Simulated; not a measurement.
# Nb4Pt4Si4, a composed functional: a self-consistent calculation at fixed positions

Program: an electronic-structure code (development build), plane waves with its own PAW datasets. The cell is disordered. It was generated, and needn't be a real material.

## Input

Lengths are in Å, energies in eV and positions fractional. Keys for the starting density, mixing and convergence are left out.

```yaml
crystal:
  lattice:
    - [5.970794, -0.681614, -0.198622]
    - [-1.075044, 5.237532, -0.607452]
    - [-0.610571, -0.053467, 6.271553]
  atoms:
    - { symbol: Nb, position: [0.891435, 0.732942, 0.082999] }
    - { symbol: Nb, position: [0.338446, 0.707714, 0.994457] }
    - { symbol: Nb, position: [0.213245, 0.120714, 0.438426] }
    - { symbol: Nb, position: [0.750749, 0.131468, 0.305061] }
    - { symbol: Pt, position: [0.565748, 0.481798, 0.734965] }
    - { symbol: Pt, position: [0.47034, 0.815389, 0.529002] }
    - { symbol: Pt, position: [0.013265, 0.77205, 0.691126] }
    - { symbol: Pt, position: [0.667504, 0.108297, 0.878004] }
    - { symbol: Si, position: [0.428561, 0.298716, 0.13877] }
    - { symbol: Si, position: [0.181214, 0.225273, 0.830959] }
    - { symbol: Si, position: [0.700433, 0.572515, 0.39973] }
    - { symbol: Si, position: [0.139516, 0.513448, 0.29767] }
kpoints:
  mp_grid: { grid: [3, 4, 3], shift: [0.0, 0.0, 0.5] }
magnetization:
  spin_polarized: false
scf:
  occupations: { method: fermi_dirac }
  lower_state_search: "off"
hamiltonian:
  pseudopotentials: { kind: paw }
  xc: { exchange: { b88: 0.67, rpw86: 0.33 }, correlation: pbesol }
basis:
  ecutwfc: 420
```

## Result

- Free energy: -71271.7897 eV per cell, -5939.3158 eV per atom (its zero depends on the PAW datasets)
- Energy extrapolated to zero smearing: -71271.6577 eV per cell
- Valence electrons: 140
- k-points at the start of the run: 19
- Spin: not polarised

Electrons near each atom are the smooth valence density's integral over a sphere (radii in Å: Nb 1.40, Pt 1.40, Si 1.40). The spheres may overlap, only waves up to 11 Å⁻¹ are summed, and the values aren't ionic charges.

| Atom | Electrons |
|---|---|
| Nb 1 | 11.53 |
| Nb 2 | 11.56 |
| Nb 3 | 11.65 |
| Nb 4 | 11.59 |
| Pt 5 | 17.51 |
| Pt 6 | 17.52 |
| Pt 7 | 17.30 |
| Pt 8 | 17.23 |
| Si 9 | 4.10 |
| Si 10 | 3.87 |
| Si 11 | 4.29 |
| Si 12 | 3.93 |

Long-wave Fourier components of the smooth valence density, as its integral over the cell times exp(-iG·r), in electrons:

| h k l | d, Å | Re | Im |
|---|---|---|---|
| 0 0 1 | 6.180 | -4.69 | 20.5 |
| 1 0 0 | 5.645 | -16.8 | 10.1 |
| 0 1 0 | 5.068 | 9.97 | 19.0 |
| 1 -1 0 | 4.574 | -4.72 | -5.21 |
| 1 0 -1 | 4.567 | 6.71 | 21.6 |
| 0 1 -1 | 4.240 | 4.23 | 5.69 |
| 1 0 1 | 3.858 | -0.02 | 0.68 |
| 1 -1 -1 | 3.680 | -20.1 | -3.06 |
| 1 -1 1 | 3.674 | 4.12 | 4.32 |
| 0 1 1 | 3.661 | -16.3 | -8.93 |
| 1 1 0 | 3.282 | 14.2 | 10.3 |
| 1 1 -1 | 3.164 | 11.8 | 9.95 |
| 0 0 2 | 3.090 | 0.15 | 3.00 |
| 1 0 -2 | 2.925 | -3.27 | -7.54 |

This state isn't known to be the ground state.
